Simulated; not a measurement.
# CeZn5, PBE: a self-consistent calculation at fixed positions

Program: an electronic-structure code (development build), plane waves with its own PAW datasets. The cell is disordered. It was generated, and needn't be a real material.

## Input

Lengths are in Å, energies in eV and positions fractional. Keys for the starting density, mixing and convergence are left out.

```yaml
crystal:
  lattice:
    - [4.435679, -0.6872, -0.27394]
    - [-0.323191, 5.149611, -0.545508]
    - [-0.90806, 0.635009, 4.972779]
  atoms:
    - { symbol: Ce, position: [0.761225, 0.633015, 0.514769] }
    - { symbol: Zn, position: [0.110868, 0.200484, 0.543916] }
    - { symbol: Zn, position: [0.949409, 0.911108, 0.048175] }
    - { symbol: Zn, position: [0.565678, 0.101879, 0.239116] }
    - { symbol: Zn, position: [0.986463, 0.411631, 0.099751] }
    - { symbol: Zn, position: [0.447749, 0.469486, 0.941396] }
kpoints:
  mp_grid: { grid: [4, 4, 4], shift: [0.0, 0.0, 0.0] }
magnetization:
  spin_polarized: false
scf:
  occupations: { method: fermi_dirac }
  lower_state_search: "off"
hamiltonian:
  pseudopotentials: { kind: paw }
  xc: pbe
basis:
  ecutwfc: 420
```

## Result

- Free energy: -23170.0764 eV per cell, -3861.6794 eV per atom (its zero depends on the PAW datasets)
- Energy extrapolated to zero smearing: -23169.9544 eV per cell
- Valence electrons: 72
- k-points at the start of the run: 36
- Spin: not polarised

Electrons near each atom are the smooth valence density's integral over a sphere (radii in Å: Ce 1.40, Zn 1.40). The spheres may overlap, only waves up to 11 Å⁻¹ are summed, and the values aren't ionic charges.

| Atom | Electrons |
|---|---|
| Ce 1 | 9.40 |
| Zn 2 | 11.37 |
| Zn 3 | 11.32 |
| Zn 4 | 11.45 |
| Zn 5 | 11.59 |
| Zn 6 | 11.53 |

Long-wave Fourier components of the smooth valence density, as its integral over the cell times exp(-iG·r), in electrons:

| h k l | d, Å | Re | Im |
|---|---|---|---|
| 0 1 0 | 5.075 | -4.28 | -11.9 |
| 0 0 1 | 4.926 | 10.5 | -12.1 |
| 1 0 0 | 4.256 | 8.86 | 5.51 |
| 1 0 -1 | 3.720 | -7.45 | 1.29 |
| 1 -1 0 | 3.651 | 12.9 | 1.77 |
| 0 1 -1 | 3.574 | -1.37 | 10.8 |
| 0 1 1 | 3.497 | -9.80 | -4.92 |
| 1 -1 -1 | 3.265 | 0.28 | -14.7 |
| 1 1 0 | 2.974 | -4.89 | 2.42 |
| 1 0 1 | 2.880 | 6.44 | 0.95 |
| 1 1 -1 | 2.791 | 5.17 | 8.20 |
| 1 -1 1 | 2.686 | -2.13 | 14.8 |
| 0 2 0 | 2.538 | 9.52 | 1.62 |
| 0 0 2 | 2.463 | 15.8 | -11.7 |

This state isn't known to be the ground state.
